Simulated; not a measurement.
# Ga12Co4, PBE: a self-consistent calculation at fixed positions

Program: an electronic-structure code (development build), plane waves with its own PAW datasets. The cell is strained, with displaced atoms. It was generated, and needn't be a real material.

## Input

Lengths are in Å, energies in eV and positions fractional. Keys for the starting density, mixing and convergence are left out.

```yaml
crystal:
  lattice:
    - [6.294207, 0.034637, 0.026453]
    - [0.034637, 6.31452, 0.024989]
    - [0.027308, 0.025796, 6.450645]
  atoms:
    - { symbol: Ga, position: [0.102775, 0.147368, 0.252373] }
    - { symbol: Ga, position: [0.302009, 0.667955, 0.770809] }
    - { symbol: Ga, position: [0.838978, 0.78777, 0.223053] }
    - { symbol: Ga, position: [0.673868, 0.347328, 0.76899] }
    - { symbol: Ga, position: [0.633389, 0.35012, 0.242506] }
    - { symbol: Ga, position: [0.883759, 0.795269, 0.766168] }
    - { symbol: Ga, position: [0.343574, 0.62396, 0.229297] }
    - { symbol: Ga, position: [0.157287, 0.131306, 0.723664] }
    - { symbol: Co, position: [0.355973, 0.344819, 0.003597] }
    - { symbol: Co, position: [0.146947, 0.840878, 0.505943] }
    - { symbol: Co, position: [0.634963, 0.677619, 0.979944] }
    - { symbol: Co, position: [0.848228, 0.158373, 0.446072] }
    - { symbol: Ga, position: [0.017464, 0.543556, 0.023802] }
    - { symbol: Ga, position: [0.988199, 0.503757, 0.495247] }
    - { symbol: Ga, position: [0.49706, 0.984588, 0.536332] }
    - { symbol: Ga, position: [0.533441, 0.996342, 0.989195] }
kpoints:
  mp_grid: { grid: [3, 3, 3], shift: [0.0, 0.5, 0.0] }
magnetization:
  spin_polarized: false
scf:
  occupations: { method: fermi_dirac }
  lower_state_search: "off"
hamiltonian:
  pseudopotentials: { kind: paw }
  xc: pbe
basis:
  ecutwfc: 420
```

## Result

- Free energy: -65901.0383 eV per cell, -4118.8149 eV per atom (its zero depends on the PAW datasets)
- Energy extrapolated to zero smearing: -65900.9486 eV per cell
- Valence electrons: 224
- k-points at the start of the run: 14
- Spin: not polarised

Electrons near each atom are the smooth valence density's integral over a sphere (radii in Å: Ga 1.40, Co 1.39). The spheres may overlap, only waves up to 11 Å⁻¹ are summed, and the values aren't ionic charges.

| Atom | Electrons |
|---|---|
| Ga 1 | 12.37 |
| Ga 2 | 12.26 |
| Ga 3 | 12.36 |
| Ga 4 | 11.98 |
| Ga 5 | 12.27 |
| Ga 6 | 12.35 |
| Ga 7 | 12.22 |
| Ga 8 | 12.04 |
| Co 9 | 17.04 |
| Co 10 | 17.19 |
| Co 11 | 17.50 |
| Co 12 | 17.23 |
| Ga 13 | 12.40 |
| Ga 14 | 12.18 |
| Ga 15 | 12.00 |
| Ga 16 | 12.28 |

Long-wave Fourier components of the smooth valence density, as its integral over the cell times exp(-iG·r), in electrons:

| h k l | d, Å | Re | Im |
|---|---|---|---|
| 0 0 1 | 6.450 | 7.04 | -1.85 |
| 0 1 0 | 6.314 | -4.99 | 10.0 |
| 1 0 0 | 6.294 | 5.89 | 0.69 |
| 0 1 1 | 4.530 | -41.8 | 12.9 |
| 1 0 1 | 4.524 | -31.0 | -1.10 |
| 0 1 -1 | 4.494 | -23.9 | 1.30 |
| 1 0 -1 | 4.486 | -44.0 | 7.36 |
| 1 1 0 | 4.482 | 5.03 | 5.26 |
| 1 -1 0 | 4.433 | -0.24 | -6.02 |
| 1 1 1 | 3.701 | -30.4 | 5.72 |
| 1 1 -1 | 3.661 | -35.3 | 17.2 |
| 1 -1 1 | 3.654 | 47.4 | -1.89 |
| 1 -1 -1 | 3.653 | 24.3 | 10.5 |
| 0 0 2 | 3.225 | 12.1 | 2.14 |

This state isn't known to be the ground state.
